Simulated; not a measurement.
# S2W2ClBr, PBE: a self-consistent calculation at fixed positions

Program: an electronic-structure code (development build), plane waves with its own PAW datasets. The cell is a crystal's, with a point defect. It was generated, and needn't be a real material.

## Input

Lengths are in Å, energies in eV and positions fractional. Keys for the starting density, mixing and convergence are left out.

```yaml
crystal:
  lattice:
    - [4.120096, -0.095222, -0.020966]
    - [-0.095222, 4.163639, 0.082877]
    - [-0.037354, 0.147655, 7.148893]
  atoms:
    - { symbol: S, position: [0.00509, 0.499774, 0.141166] }
    - { symbol: S, position: [0.508183, 0.025305, 0.876694] }
    - { symbol: W, position: [0.98826, 0.04492, 0.018539] }
    - { symbol: W, position: [0.508554, 0.511284, 0.966826] }
    - { symbol: Cl, position: [0.037052, 0.495912, 0.71195] }
    - { symbol: Br, position: [0.475902, 0.974466, 0.286243] }
kpoints:
  mp_grid: { grid: [5, 4, 3], shift: [0.5, 0.0, 0.5] }
magnetization:
  spin_polarized: false
scf:
  occupations: { method: fermi_dirac }
  lower_state_search: "off"
hamiltonian:
  pseudopotentials: { kind: paw }
  xc: pbe
basis:
  ecutwfc: 420
```

## Result

- Free energy: -26434.8107 eV per cell, -4405.8018 eV per atom (its zero depends on the PAW datasets)
- Energy extrapolated to zero smearing: -26434.7456 eV per cell
- Valence electrons: 54
- k-points at the start of the run: 31
- Spin: not polarised

Electrons near each atom are the smooth valence density's integral over a sphere (radii in Å: S 1.32, W 1.40, Cl 1.28, Br 1.40). The spheres may overlap, only waves up to 11 Å⁻¹ are summed, and the values aren't ionic charges.

| Atom | Electrons |
|---|---|
| S 1 | 6.04 |
| S 2 | 6.31 |
| W 3 | 13.08 |
| W 4 | 13.00 |
| Cl 5 | 6.20 |
| Br 6 | 6.10 |

Long-wave Fourier components of the smooth valence density, as its integral over the cell times exp(-iG·r), in electrons:

| h k l | d, Å | Re | Im |
|---|---|---|---|
| 0 0 1 | 7.144 | 28.3 | 0.92 |
| 0 1 0 | 4.158 | -0.98 | -2.13 |
| 1 0 0 | 4.117 | 0.40 | -0.44 |
| 0 1 1 | 3.658 | 0.89 | -8.08 |
| 1 0 -1 | 3.581 | -0.50 | 1.63 |
| 0 0 2 | 3.572 | 8.84 | 1.22 |
| 1 0 1 | 3.553 | -0.14 | 1.45 |
| 0 1 -1 | 3.532 | -0.34 | 3.20 |
| 1 -1 0 | 2.994 | 2.78 | 3.46 |
| 1 1 0 | 2.861 | 3.26 | -1.84 |
| 1 -1 -1 | 2.797 | 11.3 | 1.85 |
| 0 1 2 | 2.765 | 0.75 | 0.97 |
| 1 -1 1 | 2.728 | 10.4 | 2.37 |
| 1 0 -2 | 2.710 | -0.22 | 12.5 |

This state isn't known to be the ground state.
